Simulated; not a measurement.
# Sr4Ti2O8, PBE +U: a self-consistent calculation at fixed positions

Program: an electronic-structure code (development build), plane waves with its own PAW datasets. The cell matches entry 1517788 of the Crystallography Open Database, at 1.010 times its volume per atom.

## Input

Lengths are in Å, energies in eV and positions fractional. Keys for the starting density, mixing and convergence are left out.

```yaml
crystal:
  lattice:
    - [0.0, 0.0, 12.64391331]
    - [-3.89753645, 3.89753645, 0.0]
    - [1.94876823, 1.94876823, -6.32195665]
  atoms:
    - { symbol: Sr, position: [0.355, 0.0, 0.0] }
    - { symbol: Sr, position: [0.855, 0.5, 0.0] }
    - { symbol: Sr, position: [0.145, 0.5, 0.0] }
    - { symbol: Sr, position: [0.645, 0.0, 0.0] }
    - { symbol: Ti, position: [0.0, 0.0, 0.0] }
    - { symbol: Ti, position: [0.5, 0.5, 0.0] }
    - { symbol: O, position: [0.25, 0.25, 0.5] }
    - { symbol: O, position: [0.75, 0.75, 0.5] }
    - { symbol: O, position: [0.25, 0.75, 0.5] }
    - { symbol: O, position: [0.75, 0.25, 0.5] }
    - { symbol: O, position: [0.152, 0.0, 0.0] }
    - { symbol: O, position: [0.652, 0.5, 0.0] }
    - { symbol: O, position: [0.348, 0.5, 0.0] }
    - { symbol: O, position: [0.848, 0.0, 0.0] }
kpoints:
  mp_grid: { grid: [4, 3, 6], shift: [0.0, 0.0, 0.0] }
magnetization:
  spin_polarized: true
scf:
  occupations: { method: fermi_dirac }
hamiltonian:
  pseudopotentials: { kind: paw }
  xc: pbe
  hubbard:
    projectors: atomic
    sites: [{ species: Ti, l: d, u: 5.13, j: 0.88 }]
basis:
  ecutwfc: 420
```

## Result

- Free energy: -23728.6196 eV per cell, -1694.9014 eV per atom (its zero depends on the PAW datasets)
- Energy extrapolated to zero smearing: -23728.6196 eV per cell
- Valence electrons: 112
- k-points at the start of the run: 28
- Spin: collinear, with every site's spin moment under 0.01 μB

Electrons near each atom are the smooth valence density's integral over a sphere (radii in Å: Sr 1.40, Ti 1.40, O 0.95). The spheres may overlap, only waves up to 11 Å⁻¹ are summed, and the values aren't ionic charges.

| Atom | Electrons |
|---|---|
| Sr 1 | 8.08 |
| Sr 2 | 8.08 |
| Sr 3 | 8.08 |
| Sr 4 | 8.08 |
| Ti 5 | 12.19 |
| Ti 6 | 12.19 |
| O 7 | 5.78 |
| O 8 | 5.78 |
| O 9 | 5.78 |
| O 10 | 5.78 |
| O 11 | 5.68 |
| O 12 | 5.68 |
| O 13 | 5.68 |
| O 14 | 5.68 |

Long-wave Fourier components of the smooth valence density, as its integral over the cell times exp(-iG·r), in electrons:

| h k l | d, Å | Re | Im |
|---|---|---|---|
| 2 0 -1 | 6.322 | 28.0 | 0.00 |
| 1 1 0 | 3.725 | 14.1 | 0.00 |
| 1 -1 0 | 3.725 | 14.1 | 0.00 |
| 1 1 -1 | 3.725 | 14.1 | 0.00 |
| 1 -1 -1 | 3.725 | 14.1 | 0.00 |
| 4 0 -2 | 3.161 | 1.40 | 0.00 |
| 3 1 -1 | 2.861 | 12.8 | 0.00 |
| 3 -1 -1 | 2.861 | 12.8 | 0.00 |
| 3 1 -2 | 2.861 | 12.8 | 0.00 |
| 3 -1 -2 | 2.861 | 12.8 | 0.00 |
| 0 0 1 | 2.756 | 30.2 | 0.00 |
| 0 2 0 | 2.756 | 30.2 | 0.00 |
| 2 0 0 | 2.526 | -12.8 | 0.00 |
| 2 0 -2 | 2.526 | -12.8 | 0.00 |

This state isn't known to be the ground state.
